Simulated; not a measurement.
# Na2As4Ga2Ba4, r2SCAN: a self-consistent calculation at fixed positions

Program: an electronic-structure code (development build), plane waves with its own PAW datasets. The cell is a slab in vacuum. It was generated, and needn't be a real material.

## Input

Lengths are in Å, energies in eV and positions fractional. Keys for the starting density, mixing and convergence are left out.

```yaml
crystal:
  lattice:
    - [6.592247, 0.0, 0.0]
    - [-0.180628, 6.367465, 0.0]
    - [0.0, 0.0, 23.03758305]
  atoms:
    - { symbol: Na, position: [0.206691, 0.063186, 0.37609793] }
    - { symbol: Na, position: [0.703905, 0.056368, 0.37265185] }
    - { symbol: As, position: [0.464951, 0.79315, 0.43940146] }
    - { symbol: As, position: [0.912042, 0.870161, 0.61569633] }
    - { symbol: As, position: [0.387688, 0.301325, 0.63103768] }
    - { symbol: As, position: [0.965826, 0.314389, 0.43165939] }
    - { symbol: Ga, position: [0.693551, 0.554305, 0.36896232] }
    - { symbol: Ga, position: [0.212371, 0.573895, 0.36966341] }
    - { symbol: Ba, position: [0.446052, 0.801971, 0.57734121] }
    - { symbol: Ba, position: [0.921854, 0.826769, 0.47773249] }
    - { symbol: Ba, position: [0.445326, 0.305885, 0.48858173] }
    - { symbol: Ba, position: [0.900815, 0.35546, 0.57994083] }
kpoints:
  mp_grid: { grid: [3, 3, 1], shift: [0.5, 0.5, 0.0] }
magnetization:
  spin_polarized: false
scf:
  occupations: { method: fermi_dirac, width: 0.0773 }
  lower_state_search: "off"
hamiltonian:
  pseudopotentials: { kind: paw }
  xc: r2scan
efield:
  axis: 3
  dipole_correction: true
basis:
  ecutwfc: 500
```

## Result

- Free energy: -53878.8545 eV per cell, -4489.9045 eV per atom (its zero depends on the PAW datasets)
- Energy extrapolated to zero smearing: -53878.7865 eV per cell
- Valence electrons: 144
- k-points at the start of the run: 5
- Spin: not polarised

Electrons near each atom are the smooth valence density's integral over a sphere (radii in Å: Na 1.40, As 1.40, Ga 1.40, Ba 1.40). The spheres may overlap, only waves up to 11 Å⁻¹ are summed, and the values aren't ionic charges.

| Atom | Electrons |
|---|---|
| Na 1 | 8.37 |
| Na 2 | 8.37 |
| As 3 | 14.23 |
| As 4 | 13.92 |
| As 5 | 13.83 |
| As 6 | 14.16 |
| Ga 7 | 11.76 |
| Ga 8 | 11.78 |
| Ba 9 | 7.38 |
| Ba 10 | 7.44 |
| Ba 11 | 7.41 |
| Ba 12 | 7.37 |

Long-wave Fourier components of the smooth valence density, as its integral over the cell times exp(-iG·r), in electrons:

| h k l | d, Å | Re | Im |
|---|---|---|---|
| 0 0 1 | 23.038 | -115 | -15.2 |
| 0 0 2 | 11.519 | 46.4 | 23.2 |
| 0 0 3 | 7.679 | 23.4 | -21.8 |
| 1 0 0 | 6.590 | -1.62 | 0.71 |
| 0 1 0 | 6.367 | -4.59 | 1.75 |
| 1 0 1 | 6.335 | 1.98 | -1.55 |
| 1 0 -1 | 6.335 | -0.11 | -1.19 |
| 0 1 1 | 6.137 | 7.57 | 5.70 |
| 0 1 -1 | 6.137 | -2.62 | -10.0 |
| 0 0 4 | 5.759 | -59.3 | 14.7 |
| 1 0 2 | 5.720 | -0.29 | 2.32 |
| 1 0 -2 | 5.720 | 0.59 | 2.85 |
| 0 1 2 | 5.573 | -3.77 | -7.52 |
| 0 1 -2 | 5.573 | 7.58 | 13.4 |

This state isn't known to be the ground state.
